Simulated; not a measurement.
# Sr2RuO4, revPBE: a self-consistent calculation at fixed positions

Program: an electronic-structure code (development build), plane waves with its own PAW datasets. The cell is strained, with displaced atoms. It was generated, and needn't be a real material.

## Input

Lengths are in Å, energies in eV and positions fractional. Keys for the starting density, mixing and convergence are left out.

```yaml
crystal:
  lattice:
    - [-0.070245, 3.930754, -0.08504]
    - [3.852841, -0.070245, -0.000688]
    - [1.892431, 2.070317, -6.901657]
  atoms:
    - { symbol: Sr, position: [0.13623, 0.110874, 0.700781] }
    - { symbol: Sr, position: [0.888809, 0.884297, 0.284854] }
    - { symbol: Ru, position: [0.494718, 0.499172, 0.986621] }
    - { symbol: O, position: [0.511261, 0.01385, 0.985299] }
    - { symbol: O, position: [0.014442, 0.542641, 0.99433] }
    - { symbol: O, position: [0.296635, 0.328213, 0.328992] }
    - { symbol: O, position: [0.63495, 0.66918, 0.684481] }
kpoints:
  mp_grid: { grid: [5, 5, 3], shift: [0.0, 0.0, 0.0] }
magnetization:
  spin_polarized: false
scf:
  occupations: { method: tetrahedron }
  lower_state_search: "off"
hamiltonian:
  pseudopotentials: { kind: paw }
  xc: revpbe
basis:
  ecutwfc: 420
```

## Result

- Free energy: -15260.7570 eV per cell, -2180.1081 eV per atom (its zero depends on the PAW datasets)
- Valence electrons: 60
- k-points at the start of the run: 38
- Spin: not polarised

Electrons near each atom are the smooth valence density's integral over a sphere (radii in Å: Sr 1.40, Ru 1.40, O 0.95). The spheres may overlap, only waves up to 11 Å⁻¹ are summed, and the values aren't ionic charges.

| Atom | Electrons |
|---|---|
| Sr 1 | 8.06 |
| Sr 2 | 8.05 |
| Ru 3 | 15.73 |
| O 4 | 5.75 |
| O 5 | 5.74 |
| O 6 | 5.58 |
| O 7 | 5.61 |

Long-wave Fourier components of the smooth valence density, as its integral over the cell times exp(-iG·r), in electrons:

| h k l | d, Å | Re | Im |
|---|---|---|---|
| 0 0 1 | 6.854 | 16.2 | 1.92 |
| 1 0 1 | 3.817 | -11.2 | -2.89 |
| 1 0 0 | 3.733 | -7.70 | -2.22 |
| 0 1 1 | 3.709 | -11.9 | 0.75 |
| 0 1 0 | 3.706 | -7.10 | 0.90 |
| 0 0 2 | 3.427 | 4.57 | 2.68 |
| 1 0 2 | 3.042 | -9.48 | -1.44 |
| 0 1 2 | 2.947 | -9.19 | -1.94 |
| 0 1 -1 | 2.942 | -7.70 | 1.95 |
| 1 0 -1 | 2.918 | -8.23 | 3.87 |
| 1 -1 0 | 2.800 | 17.4 | 0.39 |
| 1 1 1 | 2.701 | 16.3 | 4.05 |
| 1 -1 1 | 2.619 | -4.91 | -0.91 |
| 1 -1 -1 | 2.566 | -5.63 | -1.25 |

This state isn't known to be the ground state.
